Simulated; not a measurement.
# SiErS2Zn2Ag2F6, PBE: a self-consistent calculation at fixed positions

Program: an electronic-structure code (development build), plane waves with its own PAW datasets. The cell is a stack of two films. It was generated, and needn't be a real material.

## Input

Lengths are in Å, energies in eV and positions fractional. Keys for the starting density, mixing and convergence are left out.

```yaml
crystal:
  lattice:
    - [8.276289, 0.060742, 0.029598]
    - [0.027624, 3.789393, 0.002193]
    - [0.025074, 0.004085, 7.063787]
  atoms:
    - { symbol: Si, position: [0.404431, 0.768893, 0.1736] }
    - { symbol: Er, position: [0.865114, 0.70732, 0.167369] }
    - { symbol: S, position: [0.673485, 0.248463, 0.146827] }
    - { symbol: S, position: [0.126447, 0.253503, 0.191043] }
    - { symbol: Zn, position: [0.605737, 0.807362, 0.479186] }
    - { symbol: Zn, position: [0.198546, 0.763355, 0.752451] }
    - { symbol: Ag, position: [0.891783, 0.294068, 0.644417] }
    - { symbol: Ag, position: [0.484447, 0.372722, 0.872866] }
    - { symbol: F, position: [0.583525, 0.35583, 0.516044] }
    - { symbol: F, position: [0.218451, 0.296744, 0.755948] }
    - { symbol: F, position: [0.086541, 0.797831, 0.493399] }
    - { symbol: F, position: [0.695494, 0.825603, 0.789166] }
    - { symbol: F, position: [0.393163, 0.794049, 0.656115] }
    - { symbol: F, position: [0.968107, 0.797675, 0.905539] }
kpoints:
  mp_grid: { grid: [2, 5, 3], shift: [0.5, 0.0, 0.5] }
magnetization:
  spin_polarized: false
scf:
  occupations: { method: fermi_dirac }
  lower_state_search: "off"
hamiltonian:
  pseudopotentials: { kind: paw }
  xc: pbe
basis:
  ecutwfc: 420
```

## Result

- Free energy: -41194.2153 eV per cell, -2942.4439 eV per atom (its zero depends on the PAW datasets)
- Energy extrapolated to zero smearing: -41193.9091 eV per cell
- Valence electrons: 142
- k-points at the start of the run: 15
- Spin: not polarised

Electrons near each atom are the smooth valence density's integral over a sphere (radii in Å: Si 1.40, Er 1.40, S 1.32, Zn 1.40, Ag 1.40, F 0.96). The spheres may overlap, only waves up to 11 Å⁻¹ are summed, and the values aren't ionic charges.

| Atom | Electrons |
|---|---|
| Si 1 | 2.65 |
| Er 2 | 20.23 |
| S 3 | 5.46 |
| S 4 | 5.08 |
| Zn 5 | 11.67 |
| Zn 6 | 12.34 |
| Ag 7 | 17.71 |
| Ag 8 | 17.90 |
| F 9 | 6.77 |
| F 10 | 6.77 |
| F 11 | 6.63 |
| F 12 | 6.63 |
| F 13 | 6.79 |
| F 14 | 6.72 |

Long-wave Fourier components of the smooth valence density, as its integral over the cell times exp(-iG·r), in electrons:

| h k l | d, Å | Re | Im |
|---|---|---|---|
| 1 0 0 | 8.275 | 3.36 | 16.8 |
| 0 0 1 | 7.064 | -2.65 | 29.7 |
| 1 0 1 | 5.392 | 19.0 | -11.4 |
| 1 0 -1 | 5.354 | -15.8 | 8.29 |
| 2 0 0 | 4.138 | 11.2 | 5.31 |
| 0 1 0 | 3.789 | -11.7 | 16.2 |
| 2 0 1 | 3.581 | 1.62 | 17.7 |
| 2 0 -1 | 3.559 | -0.83 | 13.8 |
| 0 0 2 | 3.532 | -15.7 | -14.8 |
| 1 1 0 | 3.464 | 3.05 | 8.35 |
| 1 -1 0 | 3.426 | 7.42 | -13.3 |
| 0 1 1 | 3.341 | 5.30 | -3.36 |
| 0 1 -1 | 3.337 | -18.1 | 2.83 |
| 1 0 2 | 3.257 | 0.35 | -14.2 |

This state isn't known to be the ground state.
